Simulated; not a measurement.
# Si2Ho, PBE: a self-consistent calculation at fixed positions

Program: an electronic-structure code (development build), plane waves with its own PAW datasets. The cell is a known structure type with other elements put in, then strained and with its atoms displaced. It was generated, and needn't be a real material.

## Input

Lengths are in Å, energies in eV and positions fractional. Keys for the starting density, mixing and convergence are left out.

```yaml
crystal:
  lattice:
    - [3.837116, -0.043669, -0.00122]
    - [-1.956377, 3.384789, -0.002795]
    - [-0.001317, -0.004244, 4.175131]
  atoms:
    - { symbol: Si, position: [0.321978, 0.655965, 0.515523] }
    - { symbol: Si, position: [0.672535, 0.34467, 0.49169] }
    - { symbol: Ho, position: [0.991248, 0.976659, 0.002905] }
kpoints:
  mp_grid: { grid: [5, 5, 4], shift: [0.5, 0.5, 0.5] }
magnetization:
  spin_polarized: false
scf:
  occupations: { method: fermi_dirac }
  lower_state_search: "off"
hamiltonian:
  pseudopotentials: { kind: paw }
  xc: pbe
basis:
  ecutwfc: 420
```

## Result

- Free energy: -12590.1382 eV per cell, -4196.7127 eV per atom (its zero depends on the PAW datasets)
- Energy extrapolated to zero smearing: -12589.8342 eV per cell
- Valence electrons: 29
- k-points at the start of the run: 50
- Spin: not polarised

Electrons near each atom are the smooth valence density's integral over a sphere (radii in Å: Si 1.40, Ho 1.40). The spheres may overlap, only waves up to 11 Å⁻¹ are summed, and the values aren't ionic charges.

| Atom | Electrons |
|---|---|
| Si 1 | 3.88 |
| Si 2 | 3.88 |
| Ho 3 | 19.06 |

Long-wave Fourier components of the smooth valence density, as its integral over the cell times exp(-iG·r), in electrons:

| h k l | d, Å | Re | Im |
|---|---|---|---|
| 0 0 1 | 4.175 | 12.2 | -0.20 |
| 1 -1 0 | 3.365 | 13.1 | -1.38 |
| 0 1 0 | 3.362 | 12.8 | 2.15 |
| 1 0 0 | 3.300 | 13.2 | 0.78 |
| 0 1 -1 | 2.621 | 13.0 | 2.03 |
| 1 -1 1 | 2.621 | 12.8 | -1.35 |
| 1 -1 -1 | 2.619 | 13.0 | -0.86 |
| 0 1 1 | 2.616 | 12.8 | 1.55 |
| 1 0 -1 | 2.591 | 12.6 | 0.91 |
| 1 0 1 | 2.587 | 12.8 | 0.44 |
| 0 0 2 | 2.088 | 10.1 | -0.37 |
| 1 -2 0 | 1.955 | 8.85 | -2.16 |
| 2 -1 0 | 1.918 | 8.79 | -0.33 |
| 1 1 0 | 1.917 | 8.62 | 1.78 |

This state isn't known to be the ground state.
